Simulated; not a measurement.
# Fe2Se2, PBE +U: a self-consistent calculation at fixed positions

Program: an electronic-structure code (development build), plane waves with its own PAW datasets. The cell matches entry 1010298 of the Crystallography Open Database, at 0.979 times its volume per atom.

## Input

Lengths are in Å, energies in eV and positions fractional. Keys for the starting density, mixing and convergence are left out.

```yaml
crystal:
  lattice:
    - [3.738207, 0.0, 0.0]
    - [0.0, 3.738207, 0.0]
    - [0.0, 0.0, 5.478732]
  atoms:
    - { symbol: Fe, position: [0.0, 0.0, 0.0] }
    - { symbol: Fe, position: [0.5, 0.5, 0.0] }
    - { symbol: Se, position: [0.0, 0.5, 0.26] }
    - { symbol: Se, position: [0.5, 0.0, 0.74] }
kpoints:
  mp_grid: { grid: [5, 5, 4], shift: [0.5, 0.5, 0.5] }
magnetization:
  spin_polarized: true
scf:
  occupations: { method: fermi_dirac }
hamiltonian:
  pseudopotentials: { kind: paw }
  xc: pbe
  hubbard:
    projectors: all-electron-ortho-atomic
    sites: [{ species: Fe, l: d, u: 6.63, j: 0.75 }]
    double_counting: amf
basis:
  ecutwfc: 420
```

## Result

- Free energy: -19906.6551 eV per cell, -4976.6638 eV per atom (its zero depends on the PAW datasets)
- Energy extrapolated to zero smearing: -19906.6551 eV per cell
- Valence electrons: 64
- k-points at the start of the run: 50 (the crystal's symmetry wasn't imposed)
- Spin: collinear, with every site's spin moment under 0.01 μB

Electrons near each atom are the smooth valence density's integral over a sphere (radii in Å: Fe 1.40, Se 1.40). The spheres may overlap, only waves up to 11 Å⁻¹ are summed, and the values aren't ionic charges.

| Atom | Electrons |
|---|---|
| Fe 1 | 15.87 |
| Fe 2 | 15.87 |
| Se 3 | 15.46 |
| Se 4 | 15.46 |

Long-wave Fourier components of the smooth valence density, as its integral over the cell times exp(-iG·r), in electrons:

| h k l | d, Å | Re | Im |
|---|---|---|---|
| 0 0 1 | 5.479 | 26.5 | 0.00 |
| 0 1 1 | 3.088 | 0.00 | 22.2 |
| 0 1 -1 | 3.088 | 0.00 | -22.2 |
| 1 0 1 | 3.088 | 0.00 | -22.3 |
| 1 0 -1 | 3.088 | 0.00 | 22.3 |
| 0 0 2 | 2.739 | 1.18 | 0.00 |
| 1 1 0 | 2.643 | 1.04 | 0.00 |
| 1 -1 0 | 2.643 | 1.04 | 0.00 |
| 1 1 1 | 2.381 | 20.6 | 0.00 |
| 1 1 -1 | 2.381 | 20.6 | 0.00 |
| 1 -1 1 | 2.381 | 20.6 | 0.00 |
| 1 -1 -1 | 2.381 | 20.6 | 0.00 |
| 0 1 2 | 2.210 | 0.00 | -1.94 |
| 0 1 -2 | 2.210 | 0.00 | 1.94 |

This state isn't known to be the ground state.
